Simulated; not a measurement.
# Au2Cr2S4, r2SCAN +U with spin-orbit coupling: a self-consistent calculation at fixed positions

Program: an electronic-structure code (development build), plane waves with its own PAW datasets. The cell matches entry 1510099 of the Crystallography Open Database, at 1.019 times its volume per atom.

## Input

Lengths are in Å, energies in eV and positions fractional. Keys for the starting density, mixing and convergence are left out.

```yaml
crystal:
  lattice:
    - [0.0, 6.069158, 0.0]
    - [-3.50403, 4.046102, 7.198975]
    - [0.0, 4.046102, 7.198975]
  atoms:
    - { symbol: Au, position: [0.33455, 5.0e-05, 0.49815] }
    - { symbol: Au, position: [0.83455, 0.50005, 0.99815] }
    - { symbol: Cr, position: [0.3334, 0.0, 0.9999], spin: 3, spin_axis: [0.0, 1.0, 0.0] }
    - { symbol: Cr, position: [0.8334, 0.5, 0.4999], spin: 3, spin_axis: [0.0, 1.0, 0.0] }
    - { symbol: S, position: [0.11935, 5.0e-05, 0.82095] }
    - { symbol: S, position: [0.61935, 0.50005, 0.32095] }
    - { symbol: S, position: [0.04935, 0.50005, 0.67595] }
    - { symbol: S, position: [0.54935, 5.0e-05, 0.17595] }
kpoints:
  mp_grid: { grid: [4, 5, 6], shift: [0.0, 0.5, 0.5] }
magnetization:
  noncollinear: true
  spin_orbit: true
scf:
  occupations: { method: fermi_dirac }
hamiltonian:
  pseudopotentials: { kind: paw_fr }
  xc: r2scan
  hubbard:
    projectors: all-electron-ortho-atomic
    sites: [{ species: Cr, l: d, u_eff: 2.44 }]
basis:
  ecutwfc: 500
```

## Result

- Free energy: -36665.6984 eV per cell, -4583.2123 eV per atom (its zero depends on the PAW datasets)
- Energy extrapolated to zero smearing: -36665.6980 eV per cell
- Valence electrons: 90
- k-points at the start of the run: 120
- Spin: spinor wavefunctions
- Total spin moment of the cell: about (0.0, 6.0, 0.0) μB

Electrons near each atom are the smooth valence density's integral over a sphere (radii in Å: Au 1.40, Cr 1.40, S 1.32). The spheres may overlap, only waves up to 11 Å⁻¹ are summed, and the values aren't ionic charges. The spin moments are the program's own, under a smooth weight round each atom that overlaps its neighbours', so an atom can show some of a neighbour's spin and they needn't add up to the total.

| Atom | Electrons | Spin moment (x, y, z), μB |
|---|---|---|
| Au 1 | 17.86 | 0.00, -0.01, 0.00 |
| Au 2 | 17.86 | 0.00, -0.01, 0.00 |
| Cr 3 | 13.44 | 0.00, 2.81, 0.00 |
| Cr 4 | 13.44 | 0.00, 2.81, 0.00 |
| S 5 | 5.57 | 0.00, -0.02, 0.00 |
| S 6 | 5.57 | 0.00, -0.02, 0.00 |
| S 7 | 5.59 | 0.00, -0.01, 0.00 |
| S 8 | 5.59 | 0.00, -0.01, 0.00 |

Eigenvalues of the Hubbard occupation matrices (spin and orbital together):

- Cr 3 3d: 0.04 0.07 0.07 0.28 0.28 0.49 0.49 0.98 0.99 0.99
- Cr 4 3d: 0.04 0.07 0.07 0.28 0.28 0.49 0.49 0.98 0.99 0.99

Long-wave Fourier components of the smooth valence density, as its integral over the cell times exp(-iG·r), in electrons:

| h k l | d, Å | Re | Im |
|---|---|---|---|
| 0 1 1 | 7.199 | 0.11 | -0.28 |
| 0 2 2 | 3.599 | 39.4 | 0.48 |
| 2 1 1 | 3.005 | 6.33 | -11.2 |
| 1 0 1 | 3.005 | 6.33 | 11.2 |
| 1 2 1 | 3.005 | 6.35 | 11.2 |
| 1 1 0 | 2.921 | -21.8 | -37.4 |
| 1 -1 0 | 2.921 | -21.8 | -37.4 |
| 2 2 2 | 2.921 | -21.8 | 37.4 |
| 2 0 0 | 2.645 | -15.0 | 26.4 |
| 1 1 2 | 2.645 | -15.0 | -26.4 |
| 1 3 2 | 2.645 | -15.0 | -26.4 |
| 1 0 -1 | 2.483 | -1.66 | -3.37 |
| 1 -2 -1 | 2.483 | -1.67 | -3.37 |
| 2 3 3 | 2.483 | -1.67 | 3.37 |

This state isn't known to be the ground state.
